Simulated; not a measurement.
# P2O7Cu2, PBE: a self-consistent calculation at fixed positions

Program: an electronic-structure code (development build), plane waves with its own PAW datasets. The cell is a slab in vacuum. It was generated, and needn't be a real material.

## Input

Lengths are in Å, energies in eV and positions fractional. Keys for the starting density, mixing and convergence are left out.

```yaml
crystal:
  lattice:
    - [5.41645, 0.0, 0.0]
    - [-0.92512, -5.358868, 0.0]
    - [0.0, 0.0, 21.43403736]
  atoms:
    - { symbol: P, position: [0.214255, 0.210992, 0.40672355] }
    - { symbol: P, position: [0.988898, 0.996526, 0.57362791] }
    - { symbol: O, position: [0.210182, 0.220159, 0.59327645] }
    - { symbol: O, position: [0.101019, 0.407324, 0.44499013] }
    - { symbol: O, position: [0.794078, 0.106562, 0.53785367] }
    - { symbol: O, position: [0.103037, 0.802205, 0.53589384] }
    - { symbol: O, position: [0.403704, 0.101358, 0.44420823] }
    - { symbol: O, position: [0.537252, 0.541706, 0.54885275] }
    - { symbol: O, position: [0.659316, 0.666449, 0.43338405] }
    - { symbol: Cu, position: [0.782872, 0.417299, 0.49052354] }
    - { symbol: Cu, position: [0.412101, 0.796063, 0.49185833] }
kpoints:
  mp_grid: { grid: [4, 4, 1], shift: [0.0, 0.5, 0.0] }
magnetization:
  spin_polarized: false
scf:
  occupations: { method: fermi_dirac }
hamiltonian:
  pseudopotentials: { kind: paw }
  xc: pbe
basis:
  ecutwfc: 420
efield:
  axis: 3
  dipole_correction: true
```

## Result

- Free energy: -18723.6341 eV per cell, -1702.1486 eV per atom (its zero depends on the PAW datasets)
- Energy extrapolated to zero smearing: -18723.5152 eV per cell
- Valence electrons: 90
- k-points at the start of the run: 8
- Spin: not polarised

Electrons near each atom are the smooth valence density's integral over a sphere (radii in Å: P 1.39, O 0.95, Cu 1.40). The spheres may overlap, only waves up to 11 Å⁻¹ are summed, and the values aren't ionic charges.

| Atom | Electrons |
|---|---|
| P 1 | 6.83 |
| P 2 | 7.94 |
| O 3 | 5.59 |
| O 4 | 5.80 |
| O 5 | 5.85 |
| O 6 | 5.82 |
| O 7 | 5.86 |
| O 8 | 5.32 |
| O 9 | 5.36 |
| Cu 10 | 18.57 |
| Cu 11 | 18.65 |

Long-wave Fourier components of the smooth valence density, as its integral over the cell times exp(-iG·r), in electrons:

| h k l | d, Å | Re | Im |
|---|---|---|---|
| 0 0 1 | 21.434 | -85.0 | -1.24 |
| 0 0 2 | 10.717 | 71.6 | 2.47 |
| 0 0 3 | 7.145 | -53.8 | -3.74 |
| 0 1 0 | 5.359 | -6.99 | 0.84 |
| 0 0 4 | 5.359 | 35.9 | 5.06 |
| 1 0 0 | 5.338 | -8.15 | 0.73 |
| 0 1 1 | 5.199 | 7.91 | 0.88 |
| 0 1 -1 | 5.199 | 6.70 | -5.31 |
| 1 0 1 | 5.179 | 8.97 | 1.16 |
| 1 0 -1 | 5.179 | 7.96 | -5.28 |
| 0 1 2 | 4.793 | -8.88 | 0.09 |
| 0 1 -2 | 4.793 | -7.16 | 11.3 |
| 1 0 2 | 4.778 | -9.92 | -0.34 |
| 1 0 -2 | 4.778 | -8.47 | 11.1 |

This state isn't known to be the ground state.
